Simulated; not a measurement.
# Li4Cl4, a composed functional: a self-consistent calculation at fixed positions

Program: an electronic-structure code (development build), plane waves with its own PAW datasets. The cell is a known structure type with other elements put in, at an estimated volume, with no exact symmetry. It was generated, and needn't be a real material.

## Input

Lengths are in Å, energies in eV and positions fractional. Keys for the starting density, mixing and convergence are left out.

```yaml
crystal:
  lattice:
    - [-2.57261345, 5.11044139, 2.61351844]
    - [2.58348367, -2.53738449, 5.20223469]
    - [2.60638275, 2.56974058, 0.00472851]
  atoms:
    - { symbol: Li, position: [0.941876, 0.984593, 0.018833] }
    - { symbol: Li, position: [0.018733, 0.528556, 0.447499] }
    - { symbol: Li, position: [0.525901, 0.750573, 0.683177] }
    - { symbol: Li, position: [0.515242, 0.231853, 0.240534] }
    - { symbol: Cl, position: [0.177174, 0.369579, 0.910902] }
    - { symbol: Cl, position: [0.243038, 0.845053, 0.427133] }
    - { symbol: Cl, position: [0.770152, 0.138176, 0.611191] }
    - { symbol: Cl, position: [0.764051, 0.6233, 0.119195] }
kpoints:
  mp_grid: { grid: [3, 3, 5], shift: [0.0, 0.5, 0.5] }
magnetization:
  spin_polarized: false
scf:
  occupations: { method: fermi_dirac, width: 0.0423 }
  lower_state_search: "off"
hamiltonian:
  pseudopotentials: { kind: paw }
  xc: { exchange: { pbe: 0.22, b88: 0.78 }, correlation: pbe }
basis:
  ecutwfc: 420
```

## Result

- Free energy: -5163.4226 eV per cell, -645.4278 eV per atom (its zero depends on the PAW datasets)
- Energy extrapolated to zero smearing: -5163.4226 eV per cell
- Valence electrons: 40
- k-points at the start of the run: 23
- Spin: not polarised

Electrons near each atom are the smooth valence density's integral over a sphere (radii in Å: Li 1.40, Cl 1.28). The spheres may overlap, only waves up to 11 Å⁻¹ are summed, and the values aren't ionic charges.

| Atom | Electrons |
|---|---|
| Li 1 | 2.80 |
| Li 2 | 3.06 |
| Li 3 | 2.63 |
| Li 4 | 2.46 |
| Cl 5 | 6.28 |
| Cl 6 | 6.27 |
| Cl 7 | 6.29 |
| Cl 8 | 6.29 |

Long-wave Fourier components of the smooth valence density, as its integral over the cell times exp(-iG·r), in electrons:

| h k l | d, Å | Re | Im |
|---|---|---|---|
| 0 1 0 | 6.256 | -0.85 | 0.92 |
| 1 0 0 | 5.961 | 4.12 | 1.65 |
| 1 -1 0 | 4.709 | -2.86 | 2.19 |
| 1 1 0 | 4.007 | -0.70 | -0.07 |
| 0 0 1 | 3.509 | -0.97 | -0.82 |
| 1 0 1 | 3.489 | 2.21 | 1.57 |
| 0 1 1 | 3.135 | -1.20 | -0.74 |
| 0 2 0 | 3.128 | -2.24 | -0.94 |
| 1 -1 1 | 3.099 | 0.90 | 0.33 |
| 1 1 1 | 2.998 | -6.96 | 1.30 |
| 0 1 -1 | 2.991 | -6.72 | -3.21 |
| 2 0 0 | 2.981 | -5.97 | -1.80 |
| 1 -2 0 | 2.973 | -6.52 | -0.06 |
| 2 -1 0 | 2.876 | 0.89 | 4.07 |

This state isn't known to be the ground state.
